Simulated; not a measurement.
# Ag3Y3As3, BLYP: a self-consistent calculation at fixed positions

Program: an electronic-structure code (development build), plane waves with its own PAW datasets. The cell is a known structure type with other elements put in, then strained and with its atoms displaced. It was generated, and needn't be a real material.

## Input

Lengths are in Å, energies in eV and positions fractional. Keys for the starting density, mixing and convergence are left out.

```yaml
crystal:
  lattice:
    - [7.286426, -0.008736, -0.200225]
    - [-3.650779, 6.248442, 0.082299]
    - [-0.118679, -0.012192, 4.441592]
  atoms:
    - { symbol: Ag, position: [0.236336, 0.990998, 0.002663] }
    - { symbol: Ag, position: [0.74845, 0.739195, 0.002244] }
    - { symbol: Ag, position: [0.977866, 0.223434, 0.013863] }
    - { symbol: "Y", position: [0.578889, 0.003876, 0.510414] }
    - { symbol: "Y", position: [0.425722, 0.421817, 0.477969] }
    - { symbol: "Y", position: [0.993723, 0.589333, 0.493776] }
    - { symbol: As, position: [0.334923, 0.657995, 0.000565] }
    - { symbol: As, position: [0.670314, 0.33623, 0.010228] }
    - { symbol: As, position: [0.006613, 0.996251, 0.529091] }
kpoints:
  mp_grid: { grid: [3, 3, 4], shift: [0.0, 0.0, 0.0] }
magnetization:
  spin_polarized: false
scf:
  occupations: { method: fermi_dirac, width: 0.0476 }
  lower_state_search: "off"
hamiltonian:
  pseudopotentials: { kind: paw }
  xc: blyp
basis:
  ecutwfc: 420
```

## Result

- Free energy: -49006.7318 eV per cell, -5445.1924 eV per atom (its zero depends on the PAW datasets)
- Energy extrapolated to zero smearing: -49006.7006 eV per cell
- Valence electrons: 135
- k-points at the start of the run: 19
- Spin: not polarised

Electrons near each atom are the smooth valence density's integral over a sphere (radii in Å: Ag 1.40, Y 1.40, As 1.40). The spheres may overlap, only waves up to 11 Å⁻¹ are summed, and the values aren't ionic charges.

| Atom | Electrons |
|---|---|
| Ag 1 | 18.11 |
| Ag 2 | 18.12 |
| Ag 3 | 18.08 |
| Y 4 | 8.83 |
| Y 5 | 8.85 |
| Y 6 | 8.85 |
| As 7 | 14.12 |
| As 8 | 14.17 |
| As 9 | 14.10 |

Long-wave Fourier components of the smooth valence density, as its integral over the cell times exp(-iG·r), in electrons:

| h k l | d, Å | Re | Im |
|---|---|---|---|
| 1 -1 0 | 6.296 | 12.4 | -2.66 |
| 1 0 0 | 6.281 | 11.5 | 2.67 |
| 0 1 0 | 6.244 | 11.5 | 1.56 |
| 0 0 1 | 4.437 | 37.0 | -1.30 |
| 1 0 -1 | 3.712 | -2.48 | 0.85 |
| 1 -1 -1 | 3.704 | -2.32 | 0.01 |
| 2 -1 0 | 3.639 | 11.5 | 12.6 |
| 0 1 -1 | 3.626 | -1.00 | -3.13 |
| 1 -2 0 | 3.618 | 8.91 | -16.1 |
| 1 1 0 | 3.609 | 18.7 | -17.4 |
| 0 1 1 | 3.607 | -4.84 | 3.70 |
| 1 -1 1 | 3.554 | -2.07 | 2.27 |
| 1 0 1 | 3.542 | -2.11 | 3.50 |
| 2 -2 0 | 3.148 | -3.64 | -1.68 |

This state isn't known to be the ground state.
